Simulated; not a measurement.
# Sc4Si8Rh3, PBE: a self-consistent calculation at fixed positions

Program: an electronic-structure code (development build), plane waves with its own PAW datasets. The cell is a crystal's, with a point defect. It was generated, and needn't be a real material.

## Input

Lengths are in Å, energies in eV and positions fractional. Keys for the starting density, mixing and convergence are left out.

```yaml
crystal:
  lattice:
    - [6.189203, -0.001173, 0.000186]
    - [-0.000751, 3.956878, -0.000957]
    - [0.000281, -0.002263, 9.365114]
  atoms:
    - { symbol: Sc, position: [0.254473, 0.265533, 0.334483] }
    - { symbol: Sc, position: [0.251618, 0.7608, 0.806635] }
    - { symbol: Sc, position: [0.744485, 0.301639, 0.160826] }
    - { symbol: Sc, position: [0.774907, 0.818797, 0.727133] }
    - { symbol: Si, position: [0.225609, 0.153665, 0.043035] }
    - { symbol: Si, position: [0.246783, 0.739639, 0.545445] }
    - { symbol: Si, position: [0.697623, 0.239637, 0.50067] }
    - { symbol: Si, position: [0.79875, 0.654584, 0.981972] }
    - { symbol: Rh, position: [0.935293, 0.835539, 0.39106] }
    - { symbol: Rh, position: [0.112532, 0.302581, 0.598088] }
    - { symbol: Rh, position: [0.431377, 0.774544, 0.103834] }
    - { symbol: Si, position: [0.964287, 0.229208, 0.820067] }
    - { symbol: Si, position: [0.543459, 0.784598, 0.335658] }
    - { symbol: Si, position: [0.488626, 0.236744, 0.665188] }
    - { symbol: Si, position: [0.044259, 0.728711, 0.1538] }
kpoints:
  mp_grid: { grid: [3, 5, 2], shift: [0.0, 0.0, 0.5] }
magnetization:
  spin_polarized: false
scf:
  occupations: { method: fermi_dirac }
  lower_state_search: "off"
hamiltonian:
  pseudopotentials: { kind: paw }
  xc: pbe
basis:
  ecutwfc: 420
```

## Result

- Free energy: -32841.3010 eV per cell, -2189.4201 eV per atom (its zero depends on the PAW datasets)
- Energy extrapolated to zero smearing: -32841.1923 eV per cell
- Valence electrons: 127
- k-points at the start of the run: 15
- Spin: not polarised

Electrons near each atom are the smooth valence density's integral over a sphere (radii in Å: Sc 1.40, Si 1.40, Rh 1.40). The spheres may overlap, only waves up to 11 Å⁻¹ are summed, and the values aren't ionic charges.

| Atom | Electrons |
|---|---|
| Sc 1 | 9.86 |
| Sc 2 | 9.88 |
| Sc 3 | 9.96 |
| Sc 4 | 10.13 |
| Si 5 | 4.10 |
| Si 6 | 4.56 |
| Si 7 | 3.78 |
| Si 8 | 3.86 |
| Rh 9 | 16.57 |
| Rh 10 | 17.04 |
| Rh 11 | 16.83 |
| Si 12 | 3.96 |
| Si 13 | 3.75 |
| Si 14 | 3.92 |
| Si 15 | 4.03 |

Long-wave Fourier components of the smooth valence density, as its integral over the cell times exp(-iG·r), in electrons:

| h k l | d, Å | Re | Im |
|---|---|---|---|
| 0 0 1 | 9.365 | -10.6 | -7.67 |
| 1 0 0 | 6.189 | 12.8 | -10.1 |
| 1 0 1 | 5.164 | -18.5 | 10.7 |
| 1 0 -1 | 5.163 | -27.0 | -4.85 |
| 0 0 2 | 4.683 | -7.36 | -12.4 |
| 0 1 0 | 3.957 | 5.66 | 11.4 |
| 1 0 2 | 3.734 | 0.89 | 8.68 |
| 1 0 -2 | 3.734 | 2.55 | -16.8 |
| 0 1 -1 | 3.646 | -1.51 | 14.4 |
| 0 1 1 | 3.644 | -1.68 | 11.5 |
| 1 -1 0 | 3.334 | 6.11 | 11.2 |
| 1 1 0 | 3.333 | -4.32 | -3.78 |
| 1 -1 1 | 3.142 | -28.7 | 0.33 |
| 1 -1 -1 | 3.141 | -13.7 | 0.83 |

This state isn't known to be the ground state.
